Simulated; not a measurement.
# Mn12P6, a composed functional: a self-consistent calculation at fixed positions

Program: an electronic-structure code (development build), plane waves with its own PAW datasets. The cell is strained, with displaced atoms. It was generated, and needn't be a real material.

## Input

Lengths are in Å, energies in eV and positions fractional. Keys for the starting density, mixing and convergence are left out.

```yaml
crystal:
  lattice:
    - [6.219564, 0.025175, -0.055181]
    - [-3.119344, 5.565897, 3.504287]
    - [-0.062729, -0.004305, 6.959952]
  atoms:
    - { symbol: Mn, position: [0.778797, 0.992753, 0.009015] }
    - { symbol: Mn, position: [0.748991, 0.024387, 0.496807] }
    - { symbol: Mn, position: [0.022223, 0.728729, 0.15399] }
    - { symbol: Mn, position: [0.000998, 0.761397, 0.624424] }
    - { symbol: Mn, position: [0.287489, 0.317862, 0.305532] }
    - { symbol: Mn, position: [0.29041, 0.263236, 0.90626] }
    - { symbol: P, position: [0.334247, 0.666019, 0.23636] }
    - { symbol: P, position: [0.325143, 0.652462, 0.708704] }
    - { symbol: P, position: [0.658495, 0.378088, 0.243559] }
    - { symbol: P, position: [0.67815, 0.329284, 0.73749] }
    - { symbol: Mn, position: [0.366957, 0.996013, 0.25059] }
    - { symbol: Mn, position: [0.371507, 0.961134, 0.75157] }
    - { symbol: Mn, position: [0.928954, 0.345283, 0.069707] }
    - { symbol: Mn, position: [0.042193, 0.444901, 0.536261] }
    - { symbol: Mn, position: [0.600206, 0.583927, 0.456708] }
    - { symbol: Mn, position: [0.631188, 0.634484, 0.935659] }
    - { symbol: P, position: [0.98817, 0.01243, 0.222497] }
    - { symbol: P, position: [0.009977, 0.940715, 0.783737] }
kpoints:
  mp_grid: { grid: [4, 3, 3], shift: [0.0, 0.5, 0.0] }
magnetization:
  spin_polarized: false
scf:
  occupations: { method: fermi_dirac }
  lower_state_search: "off"
hamiltonian:
  pseudopotentials: { kind: paw }
  xc: { exchange: rpw86, correlation: pbe }
basis:
  ecutwfc: 420
```

## Result

- Free energy: -51685.3468 eV per cell, -2871.4082 eV per atom (its zero depends on the PAW datasets)
- Energy extrapolated to zero smearing: -51684.7030 eV per cell
- Valence electrons: 210
- k-points at the start of the run: 19
- Spin: not polarised

Electrons near each atom are the smooth valence density's integral over a sphere (radii in Å: Mn 1.40, P 1.39). The spheres may overlap, only waves up to 11 Å⁻¹ are summed, and the values aren't ionic charges.

| Atom | Electrons |
|---|---|
| Mn 1 | 15.03 |
| Mn 2 | 14.47 |
| Mn 3 | 15.09 |
| Mn 4 | 14.96 |
| Mn 5 | 14.87 |
| Mn 6 | 14.76 |
| P 7 | 5.31 |
| P 8 | 4.84 |
| P 9 | 5.26 |
| P 10 | 4.91 |
| Mn 11 | 14.62 |
| Mn 12 | 14.70 |
| Mn 13 | 14.65 |
| Mn 14 | 14.79 |
| Mn 15 | 14.71 |
| Mn 16 | 14.97 |
| P 17 | 5.63 |
| P 18 | 5.42 |

Long-wave Fourier components of the smooth valence density, as its integral over the cell times exp(-iG·r), in electrons:

| h k l | d, Å | Re | Im |
|---|---|---|---|
| 0 0 1 | 5.908 | 3.94 | -9.02 |
| 0 1 1 | 5.902 | -2.21 | -3.43 |
| 0 1 0 | 5.580 | 3.57 | 5.87 |
| 1 0 0 | 5.451 | 9.49 | -0.99 |
| 1 -1 0 | 5.414 | 8.68 | -4.40 |
| 1 -1 -1 | 4.679 | 6.88 | -0.23 |
| 1 0 1 | 4.596 | -3.09 | -0.23 |
| 1 0 -1 | 3.597 | 3.91 | 5.23 |
| 1 -2 -1 | 3.574 | 2.15 | 0.13 |
| 1 1 1 | 3.557 | 1.54 | -9.61 |
| 1 -1 1 | 3.539 | 10.9 | -1.63 |
| 0 1 2 | 3.480 | -1.03 | -7.43 |
| 0 1 -1 | 3.282 | 17.3 | -12.2 |
| 0 2 1 | 3.279 | -20.0 | 2.25 |

This state isn't known to be the ground state.
